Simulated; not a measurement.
# Ba2O6Pb2, a composed functional: a self-consistent calculation at fixed positions

Program: an electronic-structure code (development build), plane waves with its own PAW datasets. The cell matches entry 1528128 of the Crystallography Open Database, at 0.973 times its volume per atom.

## Input

Lengths are in Å, energies in eV and positions fractional. Keys for the starting density, mixing and convergence are left out.

```yaml
crystal:
  lattice:
    - [-2.975727, 4.198812, 3.003469]
    - [5.951455, 0.0, 0.0]
    - [2.975727, 4.198812, -3.003469]
  atoms:
    - { symbol: Ba, position: [0.2467, 0.9967, 0.2533] }
    - { symbol: Ba, position: [0.7533, 0.0033, 0.7467] }
    - { symbol: O, position: [0.2187, 0.5, 0.7187] }
    - { symbol: O, position: [0.7813, 0.0, 0.2813] }
    - { symbol: O, position: [0.7813, 0.5, 0.2813] }
    - { symbol: O, position: [0.2187, 0.0, 0.7187] }
    - { symbol: O, position: [0.6953, 0.4453, 0.8047] }
    - { symbol: O, position: [0.3047, 0.5547, 0.1953] }
    - { symbol: Pb, position: [0.5, 0.5, 0.5] }
    - { symbol: Pb, position: [0.0, 0.5, 0.0] }
kpoints:
  mp_grid: { grid: [4, 4, 4], shift: [0.0, 0.0, 0.0] }
magnetization:
  spin_polarized: false
scf:
  occupations: { method: fermi_dirac }
  lower_state_search: "off"
hamiltonian:
  pseudopotentials: { kind: paw }
  xc: { exchange: { rpw86: 0.28, slater: 0.72 }, correlation: pbe }
basis:
  ecutwfc: 420
```

## Result

- Free energy: -38206.4672 eV per cell, -3820.6467 eV per atom (its zero depends on the PAW datasets)
- Energy extrapolated to zero smearing: -38206.4601 eV per cell
- Valence electrons: 84
- k-points at the start of the run: 18
- Spin: not polarised

Electrons near each atom are the smooth valence density's integral over a sphere (radii in Å: Ba 1.40, O 0.95, Pb 1.40). The spheres may overlap, only waves up to 11 Å⁻¹ are summed, and the values aren't ionic charges.

| Atom | Electrons |
|---|---|
| Ba 1 | 7.37 |
| Ba 2 | 7.37 |
| O 3 | 5.62 |
| O 4 | 5.62 |
| O 5 | 5.62 |
| O 6 | 5.62 |
| O 7 | 5.62 |
| O 8 | 5.62 |
| Pb 9 | 12.38 |
| Pb 10 | 12.38 |

Long-wave Fourier components of the smooth valence density, as its integral over the cell times exp(-iG·r), in electrons:

| h k l | d, Å | Re | Im |
|---|---|---|---|
| 0 0 1 | 4.886 | -0.86 | 0.00 |
| 1 0 0 | 4.886 | 0.86 | 0.00 |
| 1 -1 -1 | 4.228 | -18.2 | 0.00 |
| 0 1 0 | 4.228 | -18.2 | 0.00 |
| 1 0 1 | 4.199 | 17.2 | 0.00 |
| 1 0 -1 | 3.003 | 10.5 | 0.00 |
| 0 1 2 | 2.979 | -13.0 | 0.00 |
| 1 1 1 | 2.979 | -13.0 | 0.00 |
| 1 -1 1 | 2.979 | -13.0 | 0.00 |
| 2 -1 0 | 2.979 | -13.0 | 0.00 |
| 1 -2 -1 | 2.976 | 12.4 | 0.00 |
| 0 1 -1 | 2.554 | -5.24 | 0.00 |
| 1 1 0 | 2.554 | 5.24 | 0.00 |
| 1 -1 -2 | 2.554 | -5.24 | 0.00 |

This state isn't known to be the ground state.
